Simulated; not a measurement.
# H2Tm2B, PBE: a self-consistent calculation at fixed positions

Program: an electronic-structure code (development build), plane waves with its own PAW datasets. The cell is a known structure type with other elements put in, at an estimated volume. It was generated, and needn't be a real material.

## Input

Lengths are in Å, energies in eV and positions fractional. Keys for the starting density, mixing and convergence are left out.

```yaml
crystal:
  lattice:
    - [1.79100172, 3.10210292, 0.0]
    - [-1.79100172, 3.10210292, 0.0]
    - [0.0, 0.0, 5.87655778]
  atoms:
    - { symbol: H, position: [0.3333, 0.3334, 0.607] }
    - { symbol: H, position: [0.6667, 0.6666, 0.393] }
    - { symbol: Tm, position: [0.3333, 0.3334, 0.2265] }
    - { symbol: Tm, position: [0.6667, 0.6666, 0.7735] }
    - { symbol: B, position: [0.0, 0.0, 0.0] }
kpoints:
  mp_grid: { grid: [6, 6, 3], shift: [0.0, 0.0, 0.5] }
magnetization:
  spin_polarized: true
scf:
  occupations: { method: fermi_dirac }
hamiltonian:
  pseudopotentials: { kind: paw }
  xc: pbe
basis:
  ecutwfc: 420
```

## Result

- Free energy: -26011.1241 eV per cell, -5202.2248 eV per atom (its zero depends on the PAW datasets)
- Energy extrapolated to zero smearing: -26010.9029 eV per cell
- Valence electrons: 51
- k-points at the start of the run: 56 (the crystal's symmetry wasn't imposed)
- Spin: collinear
- Total spin moment of the cell: about 0.0 μB

Electrons near each atom are the smooth valence density's integral over a sphere (radii in Å: H 0.66, Tm 1.40, B 1.15). The spheres may overlap, only waves up to 11 Å⁻¹ are summed, and the values aren't ionic charges. The spin moments are the program's own, from other spheres that don't overlap.

| Atom | Electrons | Spin moment, μB |
|---|---|---|
| H 1 | 0.68 | 0.01 |
| H 2 | 0.68 | -0.01 |
| Tm 3 | 20.99 | -1.50 |
| Tm 4 | 20.99 | 1.50 |
| B 5 | 2.80 | 0.00 |

Long-wave Fourier components of the smooth valence density, as its integral over the cell times exp(-iG·r), in electrons:

| h k l | d, Å | Re | Im |
|---|---|---|---|
| 0 0 1 | 5.877 | 7.15 | 0.00 |
| 0 1 0 | 3.102 | -15.3 | 0.00 |
| 1 0 0 | 3.102 | -15.3 | 0.00 |
| 1 1 0 | 3.102 | -15.3 | 0.00 |
| 0 0 2 | 2.938 | -28.0 | 0.00 |
| 0 1 1 | 2.743 | -25.1 | 0.00 |
| 0 1 -1 | 2.743 | 24.3 | 0.00 |
| 1 0 1 | 2.743 | -25.1 | 0.00 |
| 1 0 -1 | 2.743 | 24.3 | 0.00 |
| 1 1 1 | 2.743 | 24.3 | 0.00 |
| 1 1 -1 | 2.743 | -25.1 | 0.00 |
| 0 1 2 | 2.133 | 5.14 | 0.00 |
| 0 1 -2 | 2.133 | 19.3 | 0.00 |
| 1 0 2 | 2.133 | 5.13 | 0.00 |

A later search on this cell and these settings reached a state 1.4 meV per atom lower, so the state above isn't the ground state. An open f shell has many self-consistent states, and a run often ends in a higher one.
